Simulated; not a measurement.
# AgNNi3, PBE: a self-consistent calculation at fixed positions

Program: an electronic-structure code (development build), plane waves with its own PAW datasets. The cell is a known structure type with other elements put in, at an estimated volume. It was generated, and needn't be a real material.

## Input

Lengths are in Å, energies in eV and positions fractional. Keys for the starting density, mixing and convergence are left out.

```yaml
crystal:
  lattice:
    - [3.822483, 0.0, 0.0]
    - [0.0, 3.822483, 0.0]
    - [0.0, 0.0, 3.822483]
  atoms:
    - { symbol: Ag, position: [0.0, 0.0, 0.0] }
    - { symbol: "N", position: [0.5, 0.5, 0.5] }
    - { symbol: Ni, position: [0.0, 0.5, 0.5], spin: 2, spin_axis: [-0.70332, 0.17058, 0.6901] }
    - { symbol: Ni, position: [0.5, 0.0, 0.5], spin: 2, spin_axis: [-0.86259, -0.23539, 0.4478] }
    - { symbol: Ni, position: [0.5, 0.5, 0.0], spin: 2, spin_axis: [-0.84438, -0.52686, -0.09718] }
kpoints:
  mp_grid: { grid: [5, 5, 5], shift: [0.5, 0.5, 0.5] }
magnetization:
  noncollinear: true
  spin_orbit: false
scf:
  occupations: { method: fermi_dirac }
hamiltonian:
  pseudopotentials: { kind: paw }
  xc: pbe
basis:
  ecutwfc: 420
```

## Result

- Free energy: -25493.6304 eV per cell, -5098.7261 eV per atom (its zero depends on the PAW datasets)
- Energy extrapolated to zero smearing: -25493.5483 eV per cell
- Valence electrons: 78
- k-points at the start of the run: 27
- Spin: spinor wavefunctions, with every site's spin moment under 0.01 μB

Electrons near each atom are the smooth valence density's integral over a sphere (radii in Å: Ag 1.40, N 1.02, Ni 1.38). The spheres may overlap, only waves up to 11 Å⁻¹ are summed, and the values aren't ionic charges.

| Atom | Electrons |
|---|---|
| Ag 1 | 18.36 |
| N 2 | 5.08 |
| Ni 3 | 18.15 |
| Ni 4 | 18.15 |
| Ni 5 | 18.15 |

Long-wave Fourier components of the smooth valence density, as its integral over the cell times exp(-iG·r), in electrons:

| h k l | d, Å | Re | Im |
|---|---|---|---|
| 0 0 1 | 3.822 | -4.19 | 0.00 |
| 0 1 0 | 3.822 | -4.19 | 0.00 |
| 1 0 0 | 3.822 | -4.19 | 0.00 |
| 0 1 1 | 2.703 | 1.71 | 0.00 |
| 0 1 -1 | 2.703 | 1.71 | 0.00 |
| 1 0 1 | 2.703 | 1.71 | 0.00 |
| 1 0 -1 | 2.703 | 1.71 | 0.00 |
| 1 1 0 | 2.703 | 1.71 | 0.00 |
| 1 -1 0 | 2.703 | 1.71 | 0.00 |
| 1 1 1 | 2.207 | 41.0 | 0.00 |
| 1 1 -1 | 2.207 | 41.0 | 0.00 |
| 1 -1 1 | 2.207 | 41.0 | 0.00 |
| 1 -1 -1 | 2.207 | 41.0 | 0.00 |
| 0 0 2 | 1.911 | 40.0 | 0.00 |

This state isn't known to be the ground state.
